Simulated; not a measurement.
# NiSnCa6, LDA: a self-consistent calculation at fixed positions

Program: an electronic-structure code (development build), plane waves with its own PAW datasets. The cell is a known structure type with other elements put in, at an estimated volume. It was generated, and needn't be a real material.

## Input

Lengths are in Å, energies in eV and positions fractional. Keys for the starting density, mixing and convergence are left out.

```yaml
crystal:
  lattice:
    - [3.212119, 5.563549, 0.0]
    - [-3.212119, 5.563549, 0.0]
    - [-3.212119, 1.854512, 5.720551]
  atoms:
    - { symbol: Ni, position: [0.5, 0.0, 0.5] }
    - { symbol: Sn, position: [0.0, 0.0, 0.0] }
    - { symbol: Ca, position: [0.421, 0.56, 0.249] }
    - { symbol: Ca, position: [0.019, 0.172, 0.249] }
    - { symbol: Ca, position: [0.809, 0.77, 0.249] }
    - { symbol: Ca, position: [0.579, 0.44, 0.751] }
    - { symbol: Ca, position: [0.981, 0.828, 0.751] }
    - { symbol: Ca, position: [0.191, 0.23, 0.751] }
kpoints:
  mp_grid: { grid: [4, 4, 3], shift: [0.0, 0.5, 0.0] }
magnetization:
  spin_polarized: false
scf:
  occupations: { method: fermi_dirac }
  lower_state_search: "off"
hamiltonian:
  pseudopotentials: { kind: paw }
  xc: lda
basis:
  ecutwfc: 420
```

## Result

- Free energy: -22281.9288 eV per cell, -2785.2411 eV per atom (its zero depends on the PAW datasets)
- Energy extrapolated to zero smearing: -22281.8043 eV per cell
- Valence electrons: 92
- k-points at the start of the run: 24
- Spin: not polarised

Electrons near each atom are the smooth valence density's integral over a sphere (radii in Å: Ni 1.38, Sn 1.40, Ca 1.40). The spheres may overlap, only waves up to 11 Å⁻¹ are summed, and the values aren't ionic charges.

| Atom | Electrons |
|---|---|
| Ni 1 | 17.32 |
| Sn 2 | 13.28 |
| Ca 3 | 8.73 |
| Ca 4 | 8.73 |
| Ca 5 | 8.72 |
| Ca 6 | 8.73 |
| Ca 7 | 8.73 |
| Ca 8 | 8.72 |

Long-wave Fourier components of the smooth valence density, as its integral over the cell times exp(-iG·r), in electrons:

| h k l | d, Å | Re | Im |
|---|---|---|---|
| 0 0 1 | 5.721 | -4.46 | 0.00 |
| 0 1 1 | 5.292 | 2.82 | 0.00 |
| 1 1 0 | 5.292 | 2.83 | 0.00 |
| 1 0 0 | 5.292 | 2.82 | 0.00 |
| 0 1 0 | 4.668 | 22.2 | 0.00 |
| 1 0 -1 | 4.668 | 22.2 | 0.00 |
| 1 1 1 | 4.668 | 22.2 | 0.00 |
| 1 1 -1 | 3.397 | 27.7 | 0.00 |
| 0 1 2 | 3.397 | 27.7 | 0.00 |
| 1 0 1 | 3.397 | 27.7 | 0.00 |
| 1 2 1 | 3.212 | 7.24 | 0.00 |
| 1 -1 -1 | 3.212 | 7.24 | 0.00 |
| 2 1 0 | 3.212 | 7.24 | 0.00 |
| 0 1 -1 | 2.921 | -10.5 | 0.00 |

This state isn't known to be the ground state.
